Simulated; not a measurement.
# ZrAlPd, a composed functional: a self-consistent calculation at fixed positions

Program: an electronic-structure code (development build), plane waves with its own PAW datasets. The cell is a known structure type with other elements put in, at an estimated volume. It was generated, and needn't be a real material.

## Input

Lengths are in Å, energies in eV and positions fractional. Keys for the starting density, mixing and convergence are left out.

```yaml
crystal:
  lattice:
    - [0.0, 2.9749907, 2.9749907]
    - [2.9749907, 0.0, 2.9749907]
    - [2.9749907, 2.9749907, 0.0]
  atoms:
    - { symbol: Zr, position: [0.0, 0.0, 0.0] }
    - { symbol: Al, position: [0.25, 0.25, 0.25] }
    - { symbol: Pd, position: [0.5, 0.5, 0.5] }
kpoints:
  mp_grid: { grid: [5, 5, 5], shift: [0.0, 0.0, 0.0] }
magnetization:
  spin_polarized: false
scf:
  occupations: { method: fermi_dirac }
  lower_state_search: "off"
hamiltonian:
  pseudopotentials: { kind: paw }
  xc: { exchange: { slater: 0.4, b88: 0.6 }, correlation: pbe }
basis:
  ecutwfc: 420
```

## Result

- Free energy: -11567.6711 eV per cell, -3855.8904 eV per atom (its zero depends on the PAW datasets)
- Energy extrapolated to zero smearing: -11567.6356 eV per cell
- Valence electrons: 33
- k-points at the start of the run: 10
- Spin: not polarised

Electrons near each atom are the smooth valence density's integral over a sphere (radii in Å: Zr 1.40, Al 1.40, Pd 1.40). The spheres may overlap, only waves up to 11 Å⁻¹ are summed, and the values aren't ionic charges.

| Atom | Electrons |
|---|---|
| Zr 1 | 10.16 |
| Al 2 | 2.77 |
| Pd 3 | 17.48 |

Long-wave Fourier components of the smooth valence density, as the integral over the cell of the density times exp(-iG·r), in electrons:

| h k l | d, Å | Re | Im |
|---|---|---|---|
| 0 1 0 | 3.435 | -6.01 | -0.82 |
| 1 0 0 | 3.435 | -6.01 | -0.82 |
| 1 1 1 | 3.435 | -6.01 | 0.82 |
| 0 0 1 | 3.435 | -6.01 | -0.82 |
| 0 1 1 | 2.975 | 16.8 | 0.00 |
| 1 0 1 | 2.975 | 16.8 | 0.00 |
| 1 1 0 | 2.975 | 16.8 | 0.00 |
| 0 1 -1 | 2.104 | 11.3 | 0.00 |
| 1 0 -1 | 2.104 | 11.3 | 0.00 |
| 1 1 2 | 2.104 | 11.3 | 0.00 |
| 1 2 1 | 2.104 | 11.3 | 0.00 |
| 1 -1 0 | 2.104 | 11.3 | 0.00 |
| 2 1 1 | 2.104 | 11.3 | 0.00 |
| 0 1 2 | 1.794 | -3.58 | -0.21 |

This state isn't known to be the ground state.
